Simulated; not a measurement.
# WI4CO, a composed functional: a self-consistent calculation at fixed positions

Program: an electronic-structure code (development build), plane waves with its own PAW datasets. The system is an isolated atom, molecule or cluster in a periodic box.

## Input

Lengths are in Å, energies in eV and positions fractional. Keys for the starting density, mixing and convergence are left out.

```yaml
crystal:
  lattice:
    - [15.430455, 0.0, 0.0]
    - [0.0, 14.184034, 0.0]
    - [0.0, 0.0, 14.668488]
  atoms:
    - { symbol: W, position: [0.517198231, 0.4824186, 0.485241024], spin: 1 }
    - { symbol: I, position: [0.595579793, 0.660497938, 0.438822622] }
    - { symbol: I, position: [0.462976342, 0.420022567, 0.671710619] }
    - { symbol: I, position: [0.476012244, 0.339502062, 0.328289381] }
    - { symbol: I, position: [0.68792178, 0.390493192, 0.513026795] }
    - { symbol: C, position: [0.38119328, 0.535239157, 0.460229464] }
    - { symbol: O, position: [0.31207822, 0.571981753, 0.441064108] }
kpoints:
  mp_grid: { grid: [1, 1, 1], shift: [0.0, 0.0, 0.0] }
magnetization:
  spin_polarized: true
scf:
  occupations: { method: fermi_dirac }
hamiltonian:
  pseudopotentials: { kind: paw }
  xc: { exchange: r2scan, correlation: pbesol }
basis:
  ecutwfc: 500
```

## Result

- Free energy: -41379.1981 eV per cell, -5911.3140 eV per atom (its zero depends on the PAW datasets)
- Energy extrapolated to zero smearing: -41379.1895 eV per cell
- Valence electrons: 92
- k-points at the start of the run: 1
- Spin: collinear
- Total spin moment of the cell: about 2.0 μB

Electrons near each atom are the smooth valence density's integral over a sphere (radii in Å: W 1.40, I 1.40, C 1.06, O 0.95). The spheres may overlap, only waves up to 11 Å⁻¹ are summed, and the values aren't ionic charges. The spin moments are the program's own, from other spheres that don't overlap.

| Atom | Electrons | Spin moment, μB |
|---|---|---|
| W 1 | 11.75 | 1.13 |
| I 2 | 15.01 | 0.00 |
| I 3 | 14.99 | -0.03 |
| I 4 | 14.97 | -0.06 |
| I 5 | 15.02 | 0.00 |
| C 6 | 4.36 | 0.00 |
| O 7 | 5.84 | 0.05 |

Long-wave Fourier components of the smooth valence density, as its integral over the cell times exp(-iG·r), in electrons:

| h k l | d, Å | Re | Im |
|---|---|---|---|
| 1 0 0 | 15.431 | -71.1 | 11.9 |
| 0 0 1 | 14.668 | -70.2 | -9.19 |
| 0 1 0 | 14.184 | -67.3 | -16.6 |
| 1 0 1 | 10.631 | 52.0 | -7.04 |
| 1 0 -1 | 10.631 | 50.3 | -21.9 |
| 1 1 0 | 10.443 | 52.7 | 7.62 |
| 1 -1 0 | 10.443 | 50.6 | -19.6 |
| 0 1 1 | 10.197 | 54.1 | 7.38 |
| 0 1 -1 | 10.197 | 50.6 | 4.70 |
| 1 1 1 | 8.507 | -41.4 | 7.41 |
| 1 1 -1 | 8.507 | -41.3 | 2.25 |
| 1 -1 1 | 8.507 | -35.3 | 8.46 |
| 1 -1 -1 | 8.507 | -34.0 | 14.5 |
| 2 0 0 | 7.715 | 31.4 | -9.00 |

This state isn't known to be the ground state.
